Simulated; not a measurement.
# Zr4Re8, a composed functional: a self-consistent calculation at fixed positions

Program: an electronic-structure code (development build), plane waves with its own PAW datasets. The cell is a slab in vacuum. It was generated, and needn't be a real material.

## Input

Lengths are in Å, energies in eV and positions fractional. Keys for the starting density, mixing and convergence are left out.

```yaml
crystal:
  lattice:
    - [8.520152, 0.0, 0.0]
    - [0.023762, 5.234964, 0.0]
    - [0.0, 0.0, 20.3403594]
  atoms:
    - { symbol: Zr, position: [0.041153, 0.239541, 0.42635978] }
    - { symbol: Zr, position: [0.542202, 0.241811, 0.58211161] }
    - { symbol: Zr, position: [0.453517, 0.245857, 0.43414676] }
    - { symbol: Zr, position: [0.959843, 0.230881, 0.57919871] }
    - { symbol: Re, position: [0.244298, 0.792157, 0.41788839] }
    - { symbol: Re, position: [0.748386, 0.987502, 0.46220652] }
    - { symbol: Re, position: [0.240077, 0.007003, 0.53934564] }
    - { symbol: Re, position: [0.74688, 0.728968, 0.58013766] }
    - { symbol: Re, position: [0.25592, 0.495217, 0.54687136] }
    - { symbol: Re, position: [0.753241, 0.516166, 0.46754806] }
    - { symbol: Re, position: [0.008832, 0.780942, 0.50175802] }
    - { symbol: Re, position: [0.470199, 0.760812, 0.50654949] }
kpoints:
  mp_grid: { grid: [2, 4, 1], shift: [0.0, 0.5, 0.0] }
magnetization:
  spin_polarized: false
scf:
  occupations: { method: fermi_dirac }
  lower_state_search: "off"
hamiltonian:
  pseudopotentials: { kind: paw }
  xc: { exchange: b88, correlation: lyp }
efield:
  axis: 3
  dipole_correction: true
  amplitude: 0.283
basis:
  ecutwfc: 420
```

## Result

- Free energy: -103917.3914 eV per cell, -8659.7826 eV per atom (its zero depends on the PAW datasets)
- Energy extrapolated to zero smearing: -103917.0991 eV per cell
- Valence electrons: 168
- k-points at the start of the run: 4
- Spin: not polarised

Electrons near each atom are the smooth valence density's integral over a sphere (radii in Å: Zr 1.40, Re 1.40). The spheres may overlap, only waves up to 11 Å⁻¹ are summed, and the values aren't ionic charges.

| Atom | Electrons |
|---|---|
| Zr 1 | 9.98 |
| Zr 2 | 9.94 |
| Zr 3 | 9.99 |
| Zr 4 | 9.98 |
| Re 5 | 13.56 |
| Re 6 | 13.76 |
| Re 7 | 14.06 |
| Re 8 | 13.58 |
| Re 9 | 13.81 |
| Re 10 | 13.77 |
| Re 11 | 13.96 |
| Re 12 | 13.95 |

Long-wave Fourier components of the smooth valence density, as its integral over the cell times exp(-iG·r), in electrons:

| h k l | d, Å | Re | Im |
|---|---|---|---|
| 0 0 1 | 20.340 | -155 | 3.36 |
| 0 0 2 | 10.170 | 119 | -5.50 |
| 1 0 0 | 8.520 | 1.05 | -3.68 |
| 1 0 1 | 7.859 | -5.76 | 1.95 |
| 1 0 -1 | 7.859 | 3.99 | 4.67 |
| 0 0 3 | 6.780 | -72.8 | 5.70 |
| 1 0 2 | 6.531 | 6.28 | -0.17 |
| 1 0 -2 | 6.531 | -5.37 | -4.48 |
| 1 0 3 | 5.305 | -0.93 | -1.11 |
| 1 0 -3 | 5.305 | 1.06 | 3.08 |
| 0 1 0 | 5.235 | 7.29 | 12.7 |
| 0 0 4 | 5.085 | 28.6 | -4.07 |
| 0 1 1 | 5.070 | -5.68 | -16.3 |
| 0 1 -1 | 5.070 | -7.82 | -10.5 |

This state isn't known to be the ground state.
